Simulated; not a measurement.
# Ga5HfSi, PBE: a self-consistent calculation at fixed positions

Program: an electronic-structure code (development build), plane waves with its own PAW datasets. The cell is a known structure type with other elements put in, at an estimated volume. It was generated, and needn't be a real material.

## Input

Lengths are in Å, energies in eV and positions fractional. Keys for the starting density, mixing and convergence are left out.

```yaml
crystal:
  lattice:
    - [4.219964, 0.0, 0.0]
    - [0.0, 4.219964, 0.0]
    - [0.0, 0.0, 6.702295]
  atoms:
    - { symbol: Ga, position: [0.0, 0.5, 0.3048] }
    - { symbol: Ga, position: [0.5, 0.0, 0.3048] }
    - { symbol: Ga, position: [0.0, 0.5, 0.6952] }
    - { symbol: Ga, position: [0.5, 0.0, 0.6952] }
    - { symbol: Hf, position: [0.0, 0.0, 0.0] }
    - { symbol: Si, position: [0.0, 0.0, 0.5] }
    - { symbol: Ga, position: [0.5, 0.5, 0.0] }
kpoints:
  mp_grid: { grid: [4, 4, 3], shift: [0.0, 0.0, 0.5] }
magnetization:
  spin_polarized: false
scf:
  occupations: { method: cold, width: 0.0264 }
  lower_state_search: "off"
hamiltonian:
  pseudopotentials: { kind: paw }
  xc: pbe
basis:
  ecutwfc: 420
```

## Result

- Free energy: -35271.7175 eV per cell, -5038.8168 eV per atom (its zero depends on the PAW datasets)
- Energy extrapolated to zero smearing: -35271.7173 eV per cell
- Valence electrons: 95
- k-points at the start of the run: 12
- Spin: not polarised

Electrons near each atom are the smooth valence density's integral over a sphere (radii in Å: Ga 1.40, Hf 1.40, Si 1.40). The spheres may overlap, only waves up to 11 Å⁻¹ are summed, and the values aren't ionic charges.

| Atom | Electrons |
|---|---|
| Ga 1 | 12.21 |
| Ga 2 | 12.21 |
| Ga 3 | 12.21 |
| Ga 4 | 12.21 |
| Hf 5 | 23.86 |
| Si 6 | 3.80 |
| Ga 7 | 11.99 |

Long-wave Fourier components of the smooth valence density, as its integral over the cell times exp(-iG·r), in electrons:

| h k l | d, Å | Re | Im |
|---|---|---|---|
| 0 0 1 | 6.702 | 16.4 | 0.00 |
| 0 1 0 | 4.220 | 12.2 | 0.00 |
| 1 0 0 | 4.220 | 12.2 | 0.00 |
| 0 1 1 | 3.571 | 7.68 | 0.00 |
| 0 1 -1 | 3.571 | 7.68 | 0.00 |
| 1 0 1 | 3.571 | 7.68 | 0.00 |
| 1 0 -1 | 3.571 | 7.68 | 0.00 |
| 0 0 2 | 3.351 | -0.08 | 0.00 |
| 1 1 0 | 2.984 | -8.86 | 0.00 |
| 1 -1 0 | 2.984 | -8.86 | 0.00 |
| 1 1 1 | 2.726 | 35.6 | 0.00 |
| 1 1 -1 | 2.726 | 35.6 | 0.00 |
| 1 -1 1 | 2.726 | 35.6 | 0.00 |
| 1 -1 -1 | 2.726 | 35.6 | 0.00 |

This state isn't known to be the ground state.
